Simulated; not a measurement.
# F6Ca2La, PBE: a self-consistent calculation at fixed positions

Program: an electronic-structure code (development build), plane waves with its own PAW datasets. The cell is a known structure type with other elements put in, then strained and with its atoms displaced. It was generated, and needn't be a real material.

## Input

Lengths are in Å, energies in eV and positions fractional. Keys for the starting density, mixing and convergence are left out.

```yaml
crystal:
  lattice:
    - [3.306712, 5.776741, 0.261678]
    - [-3.058699, 5.63355, 0.054763]
    - [0.115692, 0.10215, 3.764365]
  atoms:
    - { symbol: F, position: [0.217406, 0.749366, 0.475082] }
    - { symbol: F, position: [0.763875, 0.009053, 0.466954] }
    - { symbol: F, position: [0.002792, 0.219139, 0.488191] }
    - { symbol: Ca, position: [0.338742, 0.330943, 0.479948] }
    - { symbol: Ca, position: [0.662222, 0.647788, 0.534341] }
    - { symbol: F, position: [0.623832, 0.367838, 0.020274] }
    - { symbol: F, position: [0.373163, 0.001568, 0.043573] }
    - { symbol: F, position: [0.994694, 0.640629, 0.983172] }
    - { symbol: La, position: [0.989821, 0.998808, 0.003515] }
kpoints:
  mp_grid: { grid: [3, 4, 5], shift: [0.5, 0.0, 0.5] }
magnetization:
  spin_polarized: false
scf:
  occupations: { method: fermi_dirac }
  lower_state_search: "off"
hamiltonian:
  pseudopotentials: { kind: paw }
  xc: pbe
basis:
  ecutwfc: 420
```

## Result

- Free energy: -14748.5896 eV per cell, -1638.7322 eV per atom (its zero depends on the PAW datasets)
- Energy extrapolated to zero smearing: -14748.5422 eV per cell
- Valence electrons: 73
- k-points at the start of the run: 31
- Spin: not polarised

Electrons near each atom are the smooth valence density's integral over a sphere (radii in Å: F 0.96, Ca 1.40, La 1.40). The spheres may overlap, only waves up to 11 Å⁻¹ are summed, and the values aren't ionic charges.

| Atom | Electrons |
|---|---|
| F 1 | 6.75 |
| F 2 | 6.76 |
| F 3 | 6.75 |
| Ca 4 | 8.35 |
| Ca 5 | 8.32 |
| F 6 | 6.70 |
| F 7 | 6.67 |
| F 8 | 6.70 |
| La 9 | 8.36 |

Long-wave Fourier components of the smooth valence density, as its integral over the cell times exp(-iG·r), in electrons:

| h k l | d, Å | Re | Im |
|---|---|---|---|
| 1 1 0 | 5.695 | 7.16 | 2.16 |
| 1 0 0 | 5.649 | 5.21 | 0.64 |
| 0 1 0 | 5.452 | 4.86 | -0.59 |
| 0 0 1 | 3.755 | -7.19 | -4.00 |
| 2 1 0 | 3.320 | 6.11 | 5.53 |
| 1 0 1 | 3.250 | -0.90 | 1.82 |
| 1 1 1 | 3.213 | 1.33 | -1.24 |
| 1 2 0 | 3.201 | 2.21 | -3.04 |
| 1 -1 0 | 3.176 | 4.45 | -4.76 |
| 0 1 -1 | 3.133 | 4.25 | 4.09 |
| 1 1 -1 | 3.061 | -1.35 | 1.38 |
| 0 1 1 | 3.053 | -0.32 | -2.15 |
| 1 0 -1 | 3.017 | 2.58 | -0.52 |
| 2 2 0 | 2.848 | -3.85 | 2.11 |

This state isn't known to be the ground state.
